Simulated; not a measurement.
# Ti2O4, PBE: a self-consistent calculation at fixed positions

Program: an electronic-structure code (development build), plane waves with its own PAW datasets. The cell is strained, with displaced atoms. It was generated, and needn't be a real material.

## Input

Lengths are in Å, energies in eV and positions fractional. Keys for the starting density, mixing and convergence are left out.

```yaml
crystal:
  lattice:
    - [-1.88956998, 1.83861505, 4.75424046]
    - [1.86268608, -2.01164104, 4.81232848]
    - [1.91688473, 2.03895579, -4.8230142]
  atoms:
    - { symbol: Ti, position: [0.99869534, 0.99705361, 0.99005908] }
    - { symbol: Ti, position: [0.76337794, 0.27142465, 0.5197509] }
    - { symbol: O, position: [0.19412653, 0.17467905, 0.01514472] }
    - { symbol: O, position: [0.93713966, 0.42700758, 0.51912427] }
    - { symbol: O, position: [0.5805426, 0.08708633, 0.51118578] }
    - { symbol: O, position: [0.79619153, 0.81810404, 0.97434944] }
kpoints:
  mp_grid: { grid: [5, 5, 7], shift: [0.5, 0.5, 0.5] }
magnetization:
  spin_polarized: false
scf:
  occupations: { method: fermi_dirac }
  lower_state_search: "off"
hamiltonian:
  pseudopotentials: { kind: paw }
  xc: pbe
basis:
  ecutwfc: 420
```

## Result

- Free energy: -7271.9635 eV per cell, -1211.9939 eV per atom (its zero depends on the PAW datasets)
- Energy extrapolated to zero smearing: -7271.9634 eV per cell
- Valence electrons: 48
- k-points at the start of the run: 88
- Spin: not polarised

Electrons near each atom are the smooth valence density's integral over a sphere (radii in Å: Ti 1.40, O 0.95). The spheres may overlap, only waves up to 11 Å⁻¹ are summed, and the values aren't ionic charges.

| Atom | Electrons |
|---|---|
| Ti 1 | 12.75 |
| Ti 2 | 13.39 |
| O 3 | 5.89 |
| O 4 | 6.02 |
| O 5 | 5.86 |
| O 6 | 5.89 |

Long-wave Fourier components of the smooth valence density, as its integral over the cell times exp(-iG·r), in electrons:

| h k l | d, Å | Re | Im |
|---|---|---|---|
| 1 1 -1 | 4.781 | -0.69 | 0.35 |
| 0 1 -1 | 3.637 | 13.4 | 12.8 |
| 1 0 0 | 3.548 | 12.0 | 12.5 |
| 1 0 -1 | 3.521 | 12.8 | -12.9 |
| 0 1 0 | 3.508 | 11.0 | -12.4 |
| 0 0 1 | 2.725 | -0.01 | 2.35 |
| 1 -1 0 | 2.687 | -0.06 | -0.25 |
| 1 2 -2 | 2.506 | -2.83 | 1.24 |
| 2 1 -2 | 2.443 | -0.98 | -2.37 |
| 1 2 -1 | 2.430 | -0.56 | -2.29 |
| 2 1 -1 | 2.420 | -1.87 | 1.20 |
| 1 1 -2 | 2.397 | 3.87 | -0.74 |
| 2 2 -2 | 2.390 | 6.93 | -1.55 |
| 0 2 -1 | 2.364 | 3.94 | -1.09 |

This state isn't known to be the ground state.
